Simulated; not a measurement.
# PbPd2Sm, a composed functional: a self-consistent calculation at fixed positions

Program: an electronic-structure code (development build), plane waves with its own PAW datasets. The cell is a known structure type with other elements put in, at an estimated volume. It was generated, and needn't be a real material.

## Input

Lengths are in Å, energies in eV and positions fractional. Keys for the starting density, mixing and convergence are left out.

```yaml
crystal:
  lattice:
    - [0.0, 3.44171586, 3.44171586]
    - [3.44171586, 0.0, 3.44171586]
    - [3.44171586, 3.44171586, 0.0]
  atoms:
    - { symbol: Pb, position: [0.0, 0.0, 0.0] }
    - { symbol: Pd, position: [0.25, 0.25, 0.25], spin: 0.7 }
    - { symbol: Pd, position: [0.75, 0.75, 0.75], spin: 0.7 }
    - { symbol: Sm, position: [0.5, 0.5, 0.5], spin: 3.5 }
  symmetry: { detect: false, time_reversal: true }
kpoints:
  mp_grid: { grid: [3, 3, 3], shift: [0, 0, 0] }
magnetization:
  spin_polarized: true
scf:
  occupations: { method: fermi_dirac, width: 0.0189 }
hamiltonian:
  pseudopotentials: { kind: paw }
  xc:
    exchange: hjs_pbesol
    correlation: pbesol
    exx: { coeff: 0.307, omega: 0.284 }
basis:
  ecutwfc: 420
```

## Result

- Free energy: -33852.7687 eV per cell, -8463.1922 eV per atom (its zero depends on the PAW datasets)
- Energy extrapolated to zero smearing: -33852.7680 eV per cell
- Valence electrons: 66
- k-points at the start of the run: 14
- Spin: collinear
- Total spin moment of the cell: about 6.3 μB

Electrons near each atom are the smooth valence density's integral over a sphere (radii in Å: Pb 1.40, Pd 1.40, Sm 1.40). The spheres may overlap, only waves up to 11 Å⁻¹ are summed, and the values aren't ionic charges. The spin moments are the program's own, from other spheres that don't overlap.

| Atom | Electrons | Spin moment, μB |
|---|---|---|
| Pb 1 | 12.12 | 0.12 |
| Pd 2 | 17.35 | 0.21 |
| Pd 3 | 17.35 | 0.21 |
| Sm 4 | 13.63 | 5.24 |

Long-wave Fourier components of the smooth valence density, as its integral over the cell times exp(-iG·r), in electrons:

| h k l | d, Å | Re | Im |
|---|---|---|---|
| 0 0 1 | 3.974 | -1.22 | 0.00 |
| 0 1 0 | 3.974 | -1.21 | 0.00 |
| 1 0 0 | 3.974 | -1.22 | 0.00 |
| 1 1 1 | 3.974 | -1.22 | 0.00 |
| 0 1 1 | 3.442 | -7.63 | 0.00 |
| 1 0 1 | 3.442 | -7.63 | 0.00 |
| 1 1 0 | 3.442 | -7.62 | 0.00 |
| 0 1 -1 | 2.434 | 31.7 | 0.00 |
| 1 0 -1 | 2.434 | 31.7 | 0.00 |
| 1 1 2 | 2.434 | 31.7 | 0.00 |
| 1 -1 0 | 2.434 | 31.7 | 0.00 |
| 1 2 1 | 2.434 | 31.7 | 0.00 |
| 2 1 1 | 2.434 | 31.7 | 0.00 |
| 0 1 2 | 2.075 | -0.81 | 0.00 |

This state isn't known to be the ground state. An open f shell has many self-consistent states, and a run often ends in a higher one.
